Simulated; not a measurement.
# O3CuSr, HSE06: a self-consistent calculation at fixed positions

Program: an electronic-structure code (development build), plane waves with its own PAW datasets. The cell is a known structure type with other elements put in, at an estimated volume. It was generated, and needn't be a real material.

## Input

Lengths are in Å, energies in eV and positions fractional. Keys for the starting density, mixing and convergence are left out.

```yaml
crystal:
  lattice:
    - [3.82420394, 0.0, 0.0]
    - [0.0, 3.82420394, 0.0]
    - [0.0, 0.0, 3.82420394]
  atoms:
    - { symbol: O, position: [0.5, 0.0, 0.0] }
    - { symbol: O, position: [0.0, 0.5, 0.0] }
    - { symbol: O, position: [0.0, 0.0, 0.5] }
    - { symbol: Cu, position: [0.0, 0.0, 0.0], spin: 1.0 }
    - { symbol: Sr, position: [0.5, 0.5, 0.5] }
kpoints:
  mp_grid: { grid: [5, 5, 5], shift: [0, 0, 0] }
magnetization:
  spin_polarized: true
scf:
  occupations: { method: gaussian, width: 0.068 }
hamiltonian:
  pseudopotentials: { kind: paw }
  xc: hse06
basis:
  ecutwfc: 420
```

## Result

- Free energy: -11870.5813 eV per cell, -2374.1163 eV per atom (its zero depends on the PAW datasets)
- Energy extrapolated to zero smearing: -11870.5810 eV per cell
- Valence electrons: 47
- k-points at the start of the run: 10
- Spin: collinear, with every site's spin moment under 0.01 μB

Electrons near each atom are the smooth valence density's integral over a sphere (radii in Å: O 0.95, Cu 1.40, Sr 1.40). The spheres may overlap, only waves up to 11 Å⁻¹ are summed, and the values aren't ionic charges.

| Atom | Electrons |
|---|---|
| O 1 | 5.63 |
| O 2 | 5.63 |
| O 3 | 5.63 |
| Cu 4 | 19.71 |
| Sr 5 | 8.08 |

Long-wave Fourier components of the smooth valence density, as its integral over the cell times exp(-iG·r), in electrons:

| h k l | d, Å | Re | Im |
|---|---|---|---|
| 0 0 1 | 3.824 | 14.7 | 0.00 |
| 0 1 0 | 3.824 | 14.7 | 0.00 |
| 1 0 0 | 3.824 | 14.7 | 0.00 |
| 0 1 1 | 2.704 | 13.5 | 0.00 |
| 0 1 -1 | 2.704 | 13.5 | 0.00 |
| 1 0 1 | 2.704 | 13.5 | 0.00 |
| 1 0 -1 | 2.704 | 13.5 | 0.00 |
| 1 1 0 | 2.704 | 13.5 | 0.00 |
| 1 -1 0 | 2.704 | 13.5 | 0.00 |
| 1 1 1 | 2.208 | -0.97 | 0.00 |
| 1 1 -1 | 2.208 | -0.97 | 0.00 |
| 1 -1 1 | 2.208 | -0.97 | 0.00 |
| 1 -1 -1 | 2.208 | -0.97 | 0.00 |
| 0 0 2 | 1.912 | 21.3 | 0.00 |

This state isn't known to be the ground state.
